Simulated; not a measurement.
# Ta2Si8Tb2H, r2SCAN: a self-consistent calculation at fixed positions

Program: an electronic-structure code (development build), plane waves with its own PAW datasets. The cell is a crystal's, with a point defect. It was generated, and needn't be a real material.

## Input

Lengths are in Å, energies in eV and positions fractional. Keys for the starting density, mixing and convergence are left out.

```yaml
crystal:
  lattice:
    - [4.161521, 6.493558, 0.097148]
    - [4.039428, -6.415266, 0.017573]
    - [3.811611, 0.009334, -4.412224]
  atoms:
    - { symbol: Ta, position: [0.114102, 0.908356, 0.742112] }
    - { symbol: Ta, position: [0.866676, 0.084556, 0.267129] }
    - { symbol: Si, position: [0.793899, 0.724785, 0.225334] }
    - { symbol: Si, position: [0.275458, 0.219836, 0.296612] }
    - { symbol: Si, position: [0.253352, 0.304914, 0.765144] }
    - { symbol: Si, position: [0.738968, 0.79703, 0.716597] }
    - { symbol: Si, position: [0.02763, 0.603613, 0.669556] }
    - { symbol: Si, position: [0.352864, 0.937722, 0.867388] }
    - { symbol: Si, position: [0.938244, 0.349182, 0.345453] }
    - { symbol: Si, position: [0.634749, 0.080252, 0.17767] }
    - { symbol: Tb, position: [0.616845, 0.370478, 0.734217] }
    - { symbol: Tb, position: [0.365181, 0.637335, 0.229003] }
    - { symbol: H, position: [0.070183, 0.855347, 0.221051] }
kpoints:
  mp_grid: { grid: [3, 3, 4], shift: [0.5, 0.5, 0.0] }
magnetization:
  spin_polarized: false
scf:
  occupations: { method: methfessel_paxton, width: 0.0192 }
hamiltonian:
  pseudopotentials: { kind: paw }
  xc: r2scan
total_charge: -1
basis:
  ecutwfc: 500
```

## Result

- Free energy: -44894.3692 eV per cell, -3453.4130 eV per atom (its zero depends on the PAW datasets)
- Energy extrapolated to zero smearing: -44894.3692 eV per cell
- Valence electrons: 98
- k-points at the start of the run: 19
- Spin: not polarised

Electrons near each atom are the smooth valence density's integral over a sphere (radii in Å: Ta 1.40, Si 1.40, Tb 1.40, H 0.66). The spheres may overlap, only waves up to 11 Å⁻¹ are summed, and the values aren't ionic charges.

| Atom | Electrons |
|---|---|
| Ta 1 | 12.02 |
| Ta 2 | 12.30 |
| Si 3 | 3.59 |
| Si 4 | 3.59 |
| Si 5 | 3.39 |
| Si 6 | 3.58 |
| Si 7 | 3.38 |
| Si 8 | 3.79 |
| Si 9 | 3.75 |
| Si 10 | 3.90 |
| Tb 11 | 17.32 |
| Tb 12 | 17.18 |
| H 13 | 0.57 |

Long-wave Fourier components of the smooth valence density, as its integral over the cell times exp(-iG·r), in electrons:

| h k l | d, Å | Re | Im |
|---|---|---|---|
| 1 -1 0 | 6.453 | 4.05 | -1.40 |
| 1 0 0 | 5.697 | -4.90 | -0.33 |
| 0 1 0 | 5.598 | -1.84 | 0.74 |
| 1 0 1 | 5.306 | -8.92 | -4.86 |
| 0 1 1 | 5.286 | 10.6 | 1.66 |
| 0 0 1 | 4.465 | -1.32 | -0.89 |
| 1 1 1 | 4.088 | 2.38 | -1.32 |
| 1 -1 -1 | 3.692 | -43.1 | -1.05 |
| 1 -1 1 | 3.651 | 40.4 | 4.89 |
| 2 -1 0 | 3.587 | 8.70 | 0.94 |
| 1 -2 0 | 3.513 | 12.3 | 1.06 |
| 2 0 1 | 3.482 | 39.1 | 6.76 |
| 2 -1 1 | 3.465 | -2.27 | -3.34 |
| 1 -2 -1 | 3.449 | 2.25 | -2.52 |

This state isn't known to be the ground state.
